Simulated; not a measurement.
# Ba2Zn2F8, PBEsol: a self-consistent calculation at fixed positions

Program: an electronic-structure code (development build), plane waves with its own PAW datasets. The cell matches entry 1000421 of the Crystallography Open Database, at 1.040 times its volume per atom.

## Input

Lengths are in Å, energies in eV and positions fractional. Keys for the starting density, mixing and convergence are left out.

```yaml
crystal:
  lattice:
    - [2.12600138, 7.36761234, 0.0]
    - [2.12600138, -7.36761234, 0.0]
    - [0.0, 0.0, -5.91505915]
  atoms:
    - { symbol: Ba, position: [0.85235, 0.14765, 0.53738] }
    - { symbol: Ba, position: [0.14765, 0.85235, 0.03738] }
    - { symbol: Zn, position: [0.41317, 0.58683, 0.0] }
    - { symbol: Zn, position: [0.58683, 0.41317, 0.5] }
    - { symbol: F, position: [0.3017, 0.6983, 0.7997] }
    - { symbol: F, position: [0.6983, 0.3017, 0.2997] }
    - { symbol: F, position: [0.3326, 0.6674, 0.2705] }
    - { symbol: F, position: [0.6674, 0.3326, 0.7705] }
    - { symbol: F, position: [0.4715, 0.5285, 0.6759] }
    - { symbol: F, position: [0.5285, 0.4715, 0.1759] }
    - { symbol: F, position: [0.9227, 0.0773, 0.9882] }
    - { symbol: F, position: [0.0773, 0.9227, 0.4882] }
kpoints:
  mp_grid: { grid: [5, 5, 3], shift: [0.5, 0.5, 0.5] }
magnetization:
  spin_polarized: false
scf:
  occupations: { method: fermi_dirac, width: 0.0837 }
  lower_state_search: "off"
hamiltonian:
  pseudopotentials: { kind: paw }
  xc: pbesol
basis:
  ecutwfc: 420
```

## Result

- Free energy: -24705.4446 eV per cell, -2058.7871 eV per atom (its zero depends on the PAW datasets)
- Energy extrapolated to zero smearing: -24705.4446 eV per cell
- Valence electrons: 100
- k-points at the start of the run: 18
- Spin: not polarised

Electrons near each atom are the smooth valence density's integral over a sphere (radii in Å: Ba 1.40, Zn 1.40, F 0.96). The spheres may overlap, only waves up to 11 Å⁻¹ are summed, and the values aren't ionic charges.

| Atom | Electrons |
|---|---|
| Ba 1 | 7.32 |
| Ba 2 | 7.32 |
| Zn 3 | 11.51 |
| Zn 4 | 11.51 |
| F 5 | 6.70 |
| F 6 | 6.70 |
| F 7 | 6.70 |
| F 8 | 6.70 |
| F 9 | 6.70 |
| F 10 | 6.70 |
| F 11 | 6.68 |
| F 12 | 6.68 |

Long-wave Fourier components of the smooth valence density, as its integral over the cell times exp(-iG·r), in electrons:

| h k l | d, Å | Re | Im |
|---|---|---|---|
| 1 -1 0 | 7.368 | 8.30 | 0.00 |
| 1 -1 1 | 4.612 | -3.92 | 16.0 |
| 1 -1 -1 | 4.612 | 3.92 | 16.0 |
| 0 1 0 | 4.085 | -21.3 | 0.00 |
| 1 0 0 | 4.085 | -21.3 | 0.00 |
| 2 -2 0 | 3.684 | -16.4 | 0.00 |
| 0 1 1 | 3.361 | -0.37 | 11.4 |
| 0 1 -1 | 3.361 | 0.37 | 11.4 |
| 1 0 1 | 3.361 | 0.37 | -11.4 |
| 1 0 -1 | 3.361 | -0.37 | -11.4 |
| 1 -2 0 | 3.215 | 6.27 | 0.00 |
| 2 -1 0 | 3.215 | 6.27 | 0.00 |
| 2 -2 1 | 3.127 | -5.94 | 23.0 |
| 2 -2 -1 | 3.127 | 5.94 | 23.0 |

This state isn't known to be the ground state.
